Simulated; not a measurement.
# Al2O4H4, PBE0: a self-consistent calculation at fixed positions

Program: an electronic-structure code (development build), plane waves with its own PAW datasets. The cell is a known structure type with other elements put in, at an estimated volume. It was generated, and needn't be a real material.

## Input

Lengths are in Å, energies in eV and positions fractional. Keys for the starting density, mixing and convergence are left out.

```yaml
crystal:
  lattice:
    - [5.063391, 0.0, 0.0]
    - [0.0, 4.490717, 0.0]
    - [0.0, 0.0, 3.077489]
  atoms:
    - { symbol: Al, position: [0.0, 0.0, 0.0] }
    - { symbol: Al, position: [0.5, 0.5, 0.5] }
    - { symbol: O, position: [0.353, 0.243, 0.0] }
    - { symbol: O, position: [0.647, 0.757, 0.0] }
    - { symbol: O, position: [0.853, 0.257, 0.5] }
    - { symbol: O, position: [0.147, 0.743, 0.5] }
    - { symbol: H, position: [0.5219, 0.0415, 0.0] }
    - { symbol: H, position: [0.4781, 0.9585, 0.0] }
    - { symbol: H, position: [0.0219, 0.4585, 0.5] }
    - { symbol: H, position: [0.9781, 0.5415, 0.5] }
kpoints:
  mp_grid: { grid: [2, 3, 4], shift: [0, 0, 0] }
magnetization:
  spin_polarized: false
scf:
  occupations: { method: gaussian, width: 0.0168 }
hamiltonian:
  pseudopotentials: { kind: paw }
  xc: pbe0
basis:
  ecutwfc: 420
```

## Result

The hybrid ran on the mesh above. Its free energy and density were then corrected to a 4×4×6 mesh, by adding the change that a PBE run showed between the two meshes.

- Free energy: -3391.6243 eV per cell, -339.1624 eV per atom (its zero depends on the PAW datasets)
- Valence electrons: 34
- k-points at the start of the run: 12
- Spin: not polarised

Electrons near each atom are the smooth valence density's integral over a sphere (radii in Å: Al 1.40, O 0.95, H 0.66). The spheres may overlap, only waves up to 11 Å⁻¹ are summed, and the values aren't ionic charges.

| Atom | Electrons |
|---|---|
| Al 1 | 2.47 |
| Al 2 | 2.47 |
| O 3 | 5.79 |
| O 4 | 5.79 |
| O 5 | 5.79 |
| O 6 | 5.79 |
| H 7 | 1.26 |
| H 8 | 1.26 |
| H 9 | 1.26 |
| H 10 | 1.26 |

Long-wave Fourier components of the smooth valence density, as its integral over the cell times exp(-iG·r), in electrons:

| h k l | d, Å | Re | Im |
|---|---|---|---|
| 1 1 0 | 3.360 | -1.87 | 0.00 |
| 1 -1 0 | 3.360 | -1.87 | 0.00 |
| 1 0 1 | 2.630 | -11.8 | 0.00 |
| 1 0 -1 | 2.630 | -11.8 | 0.00 |
| 0 1 1 | 2.539 | 3.06 | 0.00 |
| 0 1 -1 | 2.539 | 3.06 | 0.00 |
| 2 0 0 | 2.532 | -1.94 | 0.00 |
| 1 1 1 | 2.269 | -11.2 | 0.00 |
| 1 1 -1 | 2.269 | -11.2 | 0.00 |
| 1 -1 1 | 2.269 | 11.2 | 0.00 |
| 1 -1 -1 | 2.269 | 11.2 | 0.00 |
| 0 2 0 | 2.245 | -12.2 | 0.00 |
| 2 1 0 | 2.205 | 13.1 | 0.00 |
| 2 -1 0 | 2.205 | -13.1 | 0.00 |

This state isn't known to be the ground state.
